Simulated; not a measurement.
# Cs2NaPrCl6, r2SCAN: a self-consistent calculation at fixed positions

Program: an electronic-structure code (development build), plane waves with its own PAW datasets. The cell is a known structure type with other elements put in, at an estimated volume. It was generated, and needn't be a real material.

## Input

Lengths are in Å, energies in eV and positions fractional. Keys for the starting density, mixing and convergence are left out.

```yaml
crystal:
  lattice:
    - [0.0, 5.261708, 5.261708]
    - [5.261708, 0.0, 5.261708]
    - [5.261708, 5.261708, 0.0]
  atoms:
    - { symbol: Cs, position: [0.25, 0.25, 0.25] }
    - { symbol: Cs, position: [0.75, 0.75, 0.75] }
    - { symbol: Na, position: [0.5, 0.5, 0.5] }
    - { symbol: Pr, position: [0.0, 0.0, 0.0] }
    - { symbol: Cl, position: [0.23135, 0.76865, 0.76865] }
    - { symbol: Cl, position: [0.76865, 0.23135, 0.76865] }
    - { symbol: Cl, position: [0.76865, 0.23135, 0.23135] }
    - { symbol: Cl, position: [0.23135, 0.76865, 0.23135] }
    - { symbol: Cl, position: [0.76865, 0.76865, 0.23135] }
    - { symbol: Cl, position: [0.23135, 0.23135, 0.76865] }
kpoints:
  mp_grid: { grid: [3, 3, 3], shift: [0.0, 0.0, 0.0] }
magnetization:
  spin_polarized: false
scf:
  occupations: { method: fermi_dirac }
  lower_state_search: standard
hamiltonian:
  pseudopotentials: { kind: paw }
  xc: r2scan
basis:
  ecutwfc: 500
```

## Result

- Free energy: -26330.5609 eV per cell, -2633.0561 eV per atom (its zero depends on the PAW datasets)
- Energy extrapolated to zero smearing: -26330.4303 eV per cell
- Valence electrons: 82
- k-points at the start of the run: 4
- Spin: not polarised

Electrons near each atom are the smooth valence density's integral over a sphere (radii in Å: Cs 1.40, Na 1.40, Pr 1.40, Cl 1.28). The spheres may overlap, only waves up to 11 Å⁻¹ are summed, and the values aren't ionic charges.

| Atom | Electrons |
|---|---|
| Cs 1 | 6.67 |
| Cs 2 | 6.67 |
| Na 3 | 8.23 |
| Pr 4 | 10.97 |
| Cl 5 | 6.35 |
| Cl 6 | 6.35 |
| Cl 7 | 6.35 |
| Cl 8 | 6.35 |
| Cl 9 | 6.35 |
| Cl 10 | 6.35 |

Long-wave Fourier components of the smooth valence density, as its integral over the cell times exp(-iG·r), in electrons:

| h k l | d, Å | Re | Im |
|---|---|---|---|
| 0 0 1 | 6.076 | 6.37 | 0.00 |
| 0 1 0 | 6.076 | 6.37 | 0.00 |
| 1 0 0 | 6.076 | 6.37 | 0.00 |
| 1 1 1 | 6.076 | 6.37 | 0.00 |
| 0 1 1 | 5.262 | 17.0 | 0.00 |
| 1 0 1 | 5.262 | 17.0 | 0.00 |
| 1 1 0 | 5.262 | 17.0 | 0.00 |
| 0 1 -1 | 3.721 | 14.4 | 0.00 |
| 1 0 -1 | 3.721 | 14.4 | 0.00 |
| 1 1 2 | 3.721 | 14.4 | 0.00 |
| 1 2 1 | 3.721 | 14.4 | 0.00 |
| 1 -1 0 | 3.721 | 14.4 | 0.00 |
| 2 1 1 | 3.721 | 14.4 | 0.00 |
| 0 1 2 | 3.173 | -1.54 | 0.00 |

This state isn't known to be the ground state.
